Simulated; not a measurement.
# Si2As2, a composed functional: a self-consistent calculation at fixed positions

Program: an electronic-structure code (development build), plane waves with its own PAW datasets. The cell is a known structure type with other elements put in, then strained and with its atoms displaced. It was generated, and needn't be a real material.

## Input

Lengths are in Å, energies in eV and positions fractional. Keys for the starting density, mixing and convergence are left out.

```yaml
crystal:
  lattice:
    - [1.90986, 3.31652, -0.00275]
    - [-1.909458, 3.316288, 0.001631]
    - [-0.006197, -0.000914, 5.414599]
  atoms:
    - { symbol: Si, position: [0.05166, 0.08978, 0.95403] }
    - { symbol: Si, position: [0.948501, 0.969271, 0.452867] }
    - { symbol: As, position: [0.320584, 0.263163, 0.231043] }
    - { symbol: As, position: [0.634667, 0.650243, 0.730462] }
kpoints:
  mp_grid: { grid: [4, 4, 2], shift: [0, 0, 0] }
magnetization:
  spin_polarized: false
scf:
  occupations: { method: fermi_dirac, width: 0.0127 }
hamiltonian:
  pseudopotentials: { kind: paw }
  xc: { exchange: pbe, correlation: pbe, exx: { coeff: 0.268 } }
basis:
  ecutwfc: 420
```

## Result

The hybrid ran on the mesh above. Its free energy and density were then corrected to a 5×5×4 mesh, by adding the change that a PBE run showed between the two meshes.

- Free energy: -10985.0194 eV per cell, -2746.2548 eV per atom (its zero depends on the PAW datasets)
- Valence electrons: 38
- k-points at the start of the run: 20
- Spin: not polarised

Electrons near each atom are the smooth valence density's integral over a sphere (radii in Å: Si 1.40, As 1.40). The spheres may overlap, only waves up to 11 Å⁻¹ are summed, and the values aren't ionic charges.

| Atom | Electrons |
|---|---|
| Si 1 | 3.84 |
| Si 2 | 3.38 |
| As 3 | 14.44 |
| As 4 | 14.33 |

Long-wave Fourier components of the smooth valence density, as its integral over the cell times exp(-iG·r), in electrons:

| h k l | d, Å | Re | Im |
|---|---|---|---|
| 0 0 1 | 5.415 | -0.01 | -0.03 |
| 1 1 0 | 3.316 | -9.60 | -5.44 |
| 1 0 0 | 3.310 | -9.10 | -1.67 |
| 0 1 0 | 3.310 | -4.71 | -2.44 |
| 1 1 -1 | 2.829 | -15.4 | -5.48 |
| 1 1 1 | 2.828 | 13.5 | 6.86 |
| 1 0 -1 | 2.827 | 16.1 | -0.21 |
| 0 1 1 | 2.826 | -16.6 | -7.60 |
| 0 1 -1 | 2.822 | 17.7 | 2.17 |
| 1 0 1 | 2.821 | -15.3 | -4.71 |
| 0 0 2 | 2.707 | -16.8 | -3.65 |
| 1 0 -2 | 2.098 | 8.34 | -0.93 |
| 1 1 -2 | 2.098 | 8.82 | 1.32 |
| 0 1 2 | 2.097 | 4.73 | 2.57 |

This state isn't known to be the ground state.
